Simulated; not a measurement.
# EuVO3, PBEsol with spin-orbit coupling: a self-consistent calculation at fixed positions

Program: an electronic-structure code (development build), plane waves with its own PAW datasets. The cell is a known structure type with other elements put in, then strained and with its atoms displaced. It was generated, and needn't be a real material.

## Input

Lengths are in Å, energies in eV and positions fractional. Keys for the starting density, mixing and convergence are left out.

```yaml
crystal:
  lattice:
    - [3.866534, 0.056811, 0.051806]
    - [0.056811, 3.762069, 0.085795]
    - [0.051806, 0.085795, 3.899537]
  atoms:
    - { symbol: Eu, position: [0.50322, 0.528523, 0.501396], spin: 7, spin_axis: [0.94095, 0.19118, -0.27939] }
    - { symbol: V, position: [0.977575, 0.009501, 0.001281], spin: 2, spin_axis: [0.94095, 0.19118, -0.27939] }
    - { symbol: O, position: [0.515268, 0.006456, 0.972528] }
    - { symbol: O, position: [0.013025, 0.487424, 0.988207] }
    - { symbol: O, position: [0.044576, 0.970096, 0.511299] }
kpoints:
  mp_grid: { grid: [5, 5, 5], shift: [0.5, 0.5, 0.0] }
magnetization:
  noncollinear: true
  spin_orbit: true
scf:
  occupations: { method: cold, width: 0.0135 }
hamiltonian:
  pseudopotentials: { kind: paw_fr }
  xc: pbesol
basis:
  ecutwfc: 420
```

## Result

- Free energy: -13247.7518 eV per cell, -2649.5504 eV per atom (its zero depends on the PAW datasets)
- Energy extrapolated to zero smearing: -13247.7518 eV per cell
- Valence electrons: 48
- k-points at the start of the run: 125
- Spin: spinor wavefunctions
- Total spin moment of the cell: about (-2.8, -5.5, -2.4) μB

Electrons near each atom are the smooth valence density's integral over a sphere (radii in Å: Eu 1.40, V 1.40, O 0.95). The spheres may overlap, only waves up to 11 Å⁻¹ are summed, and the values aren't ionic charges. The spin moments are the program's own, under a smooth weight round each atom that overlaps its neighbours', so an atom can show some of a neighbour's spin and they needn't add up to the total.

| Atom | Electrons | Spin moment (x, y, z), μB |
|---|---|---|
| Eu 1 | 14.79 | -2.66, -5.18, -2.26 |
| V 2 | 13.72 | -0.01, -0.03, -0.01 |
| O 3 | 5.73 | -0.01, -0.02, -0.01 |
| O 4 | 5.74 | -0.01, -0.02, -0.01 |
| O 5 | 5.70 | -0.01, -0.03, -0.01 |

Long-wave Fourier components of the smooth valence density, as its integral over the cell times exp(-iG·r), in electrons:

| h k l | d, Å | Re | Im |
|---|---|---|---|
| 0 0 1 | 3.896 | 2.85 | 1.64 |
| 1 0 0 | 3.864 | 2.69 | 0.26 |
| 0 1 0 | 3.758 | 3.07 | 1.83 |
| 1 0 1 | 2.779 | 12.8 | 1.90 |
| 0 1 1 | 2.767 | 12.4 | -2.81 |
| 1 1 0 | 2.734 | 12.2 | -0.95 |
| 1 0 -1 | 2.709 | 12.4 | 2.38 |
| 1 -1 0 | 2.656 | 11.4 | 1.92 |
| 0 1 -1 | 2.647 | 11.9 | -3.81 |
| 1 1 1 | 2.293 | -11.3 | 2.20 |
| 1 -1 -1 | 2.208 | -10.5 | 3.10 |
| 1 1 -1 | 2.187 | -10.5 | 3.23 |
| 1 -1 1 | 2.181 | -10.2 | 1.85 |
| 0 0 2 | 1.948 | 19.7 | 0.82 |

This state isn't known to be the ground state.
